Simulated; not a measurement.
# Gd2Ru4Si2C2, PBE: a self-consistent calculation at fixed positions

Program: an electronic-structure code (development build), plane waves with its own PAW datasets. The cell is strained, with displaced atoms. It was generated, and needn't be a real material.

## Input

Lengths are in Å, energies in eV and positions fractional. Keys for the starting density, mixing and convergence are left out.

```yaml
crystal:
  lattice:
    - [3.790539, 0.038712, 0.083977]
    - [1.83933, -5.510437, 0.157285]
    - [-0.156924, 0.149097, -7.412739]
  atoms:
    - { symbol: Gd, position: [0.013264, 0.926758, 0.735347] }
    - { symbol: Gd, position: [0.907984, 0.109944, 0.235091] }
    - { symbol: Ru, position: [0.66839, 0.616731, 0.431743] }
    - { symbol: Ru, position: [0.337627, 0.336339, 0.949972] }
    - { symbol: Ru, position: [0.367156, 0.329621, 0.565247] }
    - { symbol: Ru, position: [0.694631, 0.639015, 0.068767] }
    - { symbol: Si, position: [0.783739, 0.443605, 0.713369] }
    - { symbol: Si, position: [0.263868, 0.543616, 0.234776] }
    - { symbol: C, position: [0.453452, 0.027807, 0.984809] }
    - { symbol: C, position: [0.463934, 0.018227, 0.514111] }
kpoints:
  mp_grid: { grid: [5, 3, 3], shift: [0.0, 0.0, 0.5] }
magnetization:
  spin_polarized: false
scf:
  occupations: { method: fermi_dirac }
  lower_state_search: "off"
hamiltonian:
  pseudopotentials: { kind: paw }
  xc: pbe
basis:
  ecutwfc: 420
```

## Result

- Free energy: -43940.6631 eV per cell, -4394.0663 eV per atom (its zero depends on the PAW datasets)
- Energy extrapolated to zero smearing: -43939.7936 eV per cell
- Valence electrons: 116
- k-points at the start of the run: 23
- Spin: not polarised

Electrons near each atom are the smooth valence density's integral over a sphere (radii in Å: Gd 1.40, Ru 1.40, Si 1.40, C 1.06). The spheres may overlap, only waves up to 11 Å⁻¹ are summed, and the values aren't ionic charges.

| Atom | Electrons |
|---|---|
| Gd 1 | 15.90 |
| Gd 2 | 15.88 |
| Ru 3 | 15.49 |
| Ru 4 | 15.79 |
| Ru 5 | 15.99 |
| Ru 6 | 15.37 |
| Si 7 | 4.18 |
| Si 8 | 4.30 |
| C 9 | 3.97 |
| C 10 | 3.93 |

Long-wave Fourier components of the smooth valence density, as the integral over the cell of the density times exp(-iG·r), in electrons:

| h k l | d, Å | Re | Im |
|---|---|---|---|
| 0 0 1 | 7.403 | 0.05 | -1.27 |
| 0 1 0 | 5.525 | -6.13 | -8.15 |
| 0 1 -1 | 4.519 | -1.44 | -5.70 |
| 0 1 1 | 4.342 | 2.68 | 4.91 |
| 0 0 2 | 3.701 | 9.74 | -7.43 |
| 1 0 0 | 3.607 | -5.61 | 6.72 |
| 1 1 0 | 3.559 | 1.84 | 2.15 |
| 1 0 -1 | 3.279 | -15.7 | -1.60 |
| 1 1 -1 | 3.279 | 13.4 | 1.99 |
| 1 0 1 | 3.207 | 20.5 | 0.22 |
| 1 1 1 | 3.141 | -21.0 | -0.43 |
| 0 1 -2 | 3.136 | -26.3 | 0.65 |
| 0 1 2 | 3.018 | -27.9 | -4.86 |
| 0 2 0 | 2.763 | 3.44 | -5.19 |

This state isn't known to be the ground state. Spin polarisation was switched off, and a magnetic state may lie much lower.
